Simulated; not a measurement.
# Co4Sr, a composed functional: a self-consistent calculation at fixed positions

Program: an electronic-structure code (development build), plane waves with its own PAW datasets. The cell is a crystal's, with a point defect. It was generated, and needn't be a real material.

## Input

Lengths are in Å, energies in eV and positions fractional. Keys for the starting density, mixing and convergence are left out.

```yaml
crystal:
  lattice:
    - [-0.00215, 3.660316, 3.675627]
    - [3.554424, 0.018531, 3.654946]
    - [3.615671, 3.700882, -0.042716]
  atoms:
    - { symbol: Co, position: [0.660294, 0.605038, 0.634935] }
    - { symbol: Co, position: [0.13534, 0.600147, 0.632443] }
    - { symbol: Co, position: [0.629466, 0.66594, 0.117041] }
    - { symbol: Co, position: [0.617225, 0.148787, 0.627412] }
    - { symbol: Sr, position: [0.242136, 0.226152, 0.263254] }
kpoints:
  mp_grid: { grid: [4, 4, 4], shift: [0.5, 0.5, 0.0] }
magnetization:
  spin_polarized: false
scf:
  occupations: { method: fermi_dirac }
  lower_state_search: "off"
hamiltonian:
  pseudopotentials: { kind: paw }
  xc:
    exchange: { pbe: { weight: 1.0, kappa: 0.716, mu: 0.1306 } }
    correlation: { pbe: { weight: 1.0, beta: 0.0782 } }
basis:
  ecutwfc: 420
```

## Result

- Free energy: -23834.2184 eV per cell, -4766.8437 eV per atom (its zero depends on the PAW datasets)
- Energy extrapolated to zero smearing: -23833.9395 eV per cell
- Valence electrons: 78
- k-points at the start of the run: 32
- Spin: not polarised

Electrons near each atom are the smooth valence density's integral over a sphere (radii in Å: Co 1.39, Sr 1.40). The spheres may overlap, only waves up to 11 Å⁻¹ are summed, and the values aren't ionic charges.

| Atom | Electrons |
|---|---|
| Co 1 | 16.43 |
| Co 2 | 16.46 |
| Co 3 | 16.44 |
| Co 4 | 16.48 |
| Sr 5 | 8.20 |

Long-wave Fourier components of the smooth valence density, as its integral over the cell times exp(-iG·r), in electrons:

| h k l | d, Å | Re | Im |
|---|---|---|---|
| 0 0 1 | 4.267 | -19.1 | 15.7 |
| 1 0 0 | 4.204 | -18.4 | 15.1 |
| 1 1 1 | 4.201 | -22.3 | -12.2 |
| 0 1 0 | 4.172 | -20.7 | 11.8 |
| 1 1 0 | 3.686 | -10.7 | -0.65 |
| 1 0 1 | 3.671 | -7.82 | 0.67 |
| 0 1 1 | 3.585 | 1.90 | -0.73 |
| 0 1 -1 | 2.609 | 4.00 | 10.4 |
| 2 1 1 | 2.594 | 4.24 | 1.38 |
| 1 0 -1 | 2.593 | 3.65 | 0.54 |
| 1 1 2 | 2.586 | 4.18 | 3.21 |
| 1 2 1 | 2.548 | 2.46 | 1.27 |
| 1 -1 0 | 2.544 | 3.19 | -1.44 |
| 1 1 -1 | 2.234 | 13.3 | -18.8 |

This state isn't known to be the ground state.
